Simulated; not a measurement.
# Pt8In4Sr8, a composed functional: a self-consistent calculation at fixed positions

Program: an electronic-structure code (development build), plane waves with its own PAW datasets. The cell is disordered. It was generated, and needn't be a real material.

## Input

Lengths are in Å, energies in eV and positions fractional. Keys for the starting density, mixing and convergence are left out.

```yaml
crystal:
  lattice:
    - [8.727443, -0.90434, -0.430364]
    - [-1.138719, 8.201501, -1.104841]
    - [-0.32133, 0.656467, 7.258991]
  atoms:
    - { symbol: Pt, position: [0.240137, 0.902367, 0.603822] }
    - { symbol: Pt, position: [0.117936, 0.968828, 0.905413] }
    - { symbol: Pt, position: [0.890688, 0.556611, 0.178666] }
    - { symbol: Pt, position: [0.246325, 0.600842, 0.295035] }
    - { symbol: Pt, position: [0.704205, 0.764873, 0.135898] }
    - { symbol: Pt, position: [0.930764, 0.804372, 0.421795] }
    - { symbol: Pt, position: [0.177675, 0.886886, 0.243035] }
    - { symbol: Pt, position: [0.463444, 0.899668, 0.162978] }
    - { symbol: In, position: [0.002505, 0.089648, 0.607491] }
    - { symbol: In, position: [0.076126, 0.587388, 0.585914] }
    - { symbol: In, position: [0.218788, 0.336275, 0.494163] }
    - { symbol: In, position: [0.114277, 0.655864, 0.960131] }
    - { symbol: Sr, position: [0.280755, 0.295347, 0.094986] }
    - { symbol: Sr, position: [0.396147, 0.581139, 0.80429] }
    - { symbol: Sr, position: [0.67784, 0.919028, 0.76863] }
    - { symbol: Sr, position: [0.697026, 0.554208, 0.570818] }
    - { symbol: Sr, position: [0.939525, 0.089583, 0.190665] }
    - { symbol: Sr, position: [0.637321, 0.251892, 0.155366] }
    - { symbol: Sr, position: [0.480223, 0.214277, 0.71034] }
    - { symbol: Sr, position: [0.889527, 0.330073, 0.838781] }
kpoints:
  mp_grid: { grid: [2, 3, 3], shift: [0.5, 0.5, 0.5] }
magnetization:
  spin_polarized: false
scf:
  occupations: { method: fermi_dirac, width: 0.0145 }
  lower_state_search: "off"
hamiltonian:
  pseudopotentials: { kind: paw }
  xc: { exchange: { b88: 0.46, rpw86: 0.54 }, correlation: vwn5 }
basis:
  ecutwfc: 420
```

## Result

- Free energy: -153074.8880 eV per cell, -7653.7444 eV per atom (its zero depends on the PAW datasets)
- Energy extrapolated to zero smearing: -153074.8820 eV per cell
- Valence electrons: 276
- k-points at the start of the run: 9
- Spin: not polarised

Electrons near each atom are the smooth valence density's integral over a sphere (radii in Å: Pt 1.40, In 1.40, Sr 1.40). The spheres may overlap, only waves up to 11 Å⁻¹ are summed, and the values aren't ionic charges.

| Atom | Electrons |
|---|---|
| Pt 1 | 17.04 |
| Pt 2 | 17.12 |
| Pt 3 | 17.04 |
| Pt 4 | 17.04 |
| Pt 5 | 16.97 |
| Pt 6 | 17.24 |
| Pt 7 | 17.20 |
| Pt 8 | 16.89 |
| In 9 | 11.79 |
| In 10 | 11.77 |
| In 11 | 11.79 |
| In 12 | 11.79 |
| Sr 13 | 8.20 |
| Sr 14 | 8.21 |
| Sr 15 | 8.14 |
| Sr 16 | 8.16 |
| Sr 17 | 8.26 |
| Sr 18 | 8.19 |
| Sr 19 | 8.22 |
| Sr 20 | 8.27 |

Long-wave Fourier components of the smooth valence density, as its integral over the cell times exp(-iG·r), in electrons:

| h k l | d, Å | Re | Im |
|---|---|---|---|
| 1 0 0 | 8.494 | 47.4 | -38.7 |
| 0 1 0 | 8.114 | 15.9 | 55.0 |
| 0 0 1 | 7.244 | 2.69 | -30.8 |
| 1 -1 0 | 6.708 | -6.60 | -26.8 |
| 1 0 -1 | 5.849 | -22.1 | 17.7 |
| 0 1 -1 | 5.580 | -24.7 | -4.65 |
| 1 1 0 | 5.279 | 5.52 | 4.10 |
| 0 1 1 | 5.243 | 37.8 | 7.60 |
| 1 0 1 | 5.227 | -11.2 | 14.1 |
| 1 -1 -1 | 5.017 | -9.71 | -3.88 |
| 1 -1 1 | 4.831 | -14.2 | 12.8 |
| 1 1 -1 | 4.512 | -11.9 | -32.2 |
| 2 0 0 | 4.247 | -17.3 | -19.9 |
| 2 -1 0 | 4.189 | 2.58 | -4.16 |

This state isn't known to be the ground state.
